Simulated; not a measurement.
# F6NaMnCs2O, PBE: a self-consistent calculation at fixed positions

Program: an electronic-structure code (development build), plane waves with its own PAW datasets. The cell is a crystal's, with a point defect. It was generated, and needn't be a real material.

## Input

Lengths are in Å, energies in eV and positions fractional. Keys for the starting density, mixing and convergence are left out.

```yaml
crystal:
  lattice:
    - [0.290366, 4.415687, 4.484076]
    - [4.500798, 0.138008, 4.636435]
    - [4.540937, 4.608184, 0.097869]
  atoms:
    - { symbol: F, position: [0.785939, 0.219724, 0.192556] }
    - { symbol: F, position: [0.207155, 0.781661, 0.203068] }
    - { symbol: F, position: [0.23175, 0.782031, 0.761818] }
    - { symbol: F, position: [0.777407, 0.199803, 0.807245] }
    - { symbol: F, position: [0.242272, 0.187498, 0.783225] }
    - { symbol: F, position: [0.787563, 0.767931, 0.224472] }
    - { symbol: Na, position: [0.503777, 0.500159, 0.507146] }
    - { symbol: Mn, position: [0.003075, 0.015652, 0.005099], spin: 4.5 }
    - { symbol: Cs, position: [0.252276, 0.24096, 0.26843] }
    - { symbol: Cs, position: [0.749967, 0.767501, 0.73428] }
    - { symbol: O, position: [0.004819, 0.744628, 0.000354] }
kpoints:
  mp_grid: { grid: [4, 4, 4], shift: [0.0, 0.5, 0.5] }
magnetization:
  spin_polarized: true
scf:
  occupations: { method: fermi_dirac, width: 0.0183 }
hamiltonian:
  pseudopotentials: { kind: paw }
  xc: pbe
basis:
  ecutwfc: 420
```

## Result

- Free energy: -22143.7157 eV per cell, -2013.0651 eV per atom (its zero depends on the PAW datasets)
- Energy extrapolated to zero smearing: -22143.7157 eV per cell
- Valence electrons: 90
- k-points at the start of the run: 32
- Spin: collinear
- Total spin moment of the cell: about 4.0 μB

Electrons near each atom are the smooth valence density's integral over a sphere (radii in Å: F 0.96, Na 1.40, Mn 1.40, Cs 1.40, O 0.95). The spheres may overlap, only waves up to 11 Å⁻¹ are summed, and the values aren't ionic charges. The spin moments are the program's own, from other spheres that don't overlap.

| Atom | Electrons | Spin moment, μB |
|---|---|---|
| F 1 | 6.81 | 0.08 |
| F 2 | 6.76 | 0.04 |
| F 3 | 6.89 | 0.04 |
| F 4 | 6.73 | 0.02 |
| F 5 | 6.75 | 0.09 |
| F 6 | 6.97 | 0.02 |
| Na 7 | 8.19 | 0.01 |
| Mn 8 | 16.70 | 2.89 |
| Cs 9 | 6.73 | 0.00 |
| Cs 10 | 6.73 | 0.00 |
| O 11 | 6.15 | 0.02 |

Long-wave Fourier components of the smooth valence density, as its integral over the cell times exp(-iG·r), in electrons:

| h k l | d, Å | Re | Im |
|---|---|---|---|
| 1 1 1 | 5.333 | 15.0 | 4.54 |
| 0 0 1 | 5.178 | 18.5 | 0.28 |
| 0 1 0 | 5.110 | 14.8 | 4.59 |
| 1 0 0 | 4.881 | 16.9 | -0.47 |
| 1 1 0 | 4.505 | 22.7 | 3.93 |
| 1 0 1 | 4.433 | 28.7 | -1.70 |
| 0 1 1 | 4.361 | 22.6 | 3.74 |
| 1 1 2 | 3.233 | 16.2 | -1.30 |
| 1 2 1 | 3.227 | 10.5 | -4.73 |
| 0 1 -1 | 3.185 | 15.4 | -0.33 |
| 2 1 1 | 3.136 | 14.7 | 1.51 |
| 1 0 -1 | 3.048 | 18.2 | 3.79 |
| 1 -1 0 | 2.998 | 13.1 | -5.43 |
| 2 2 1 | 2.757 | -1.32 | -1.82 |

This state isn't known to be the ground state.
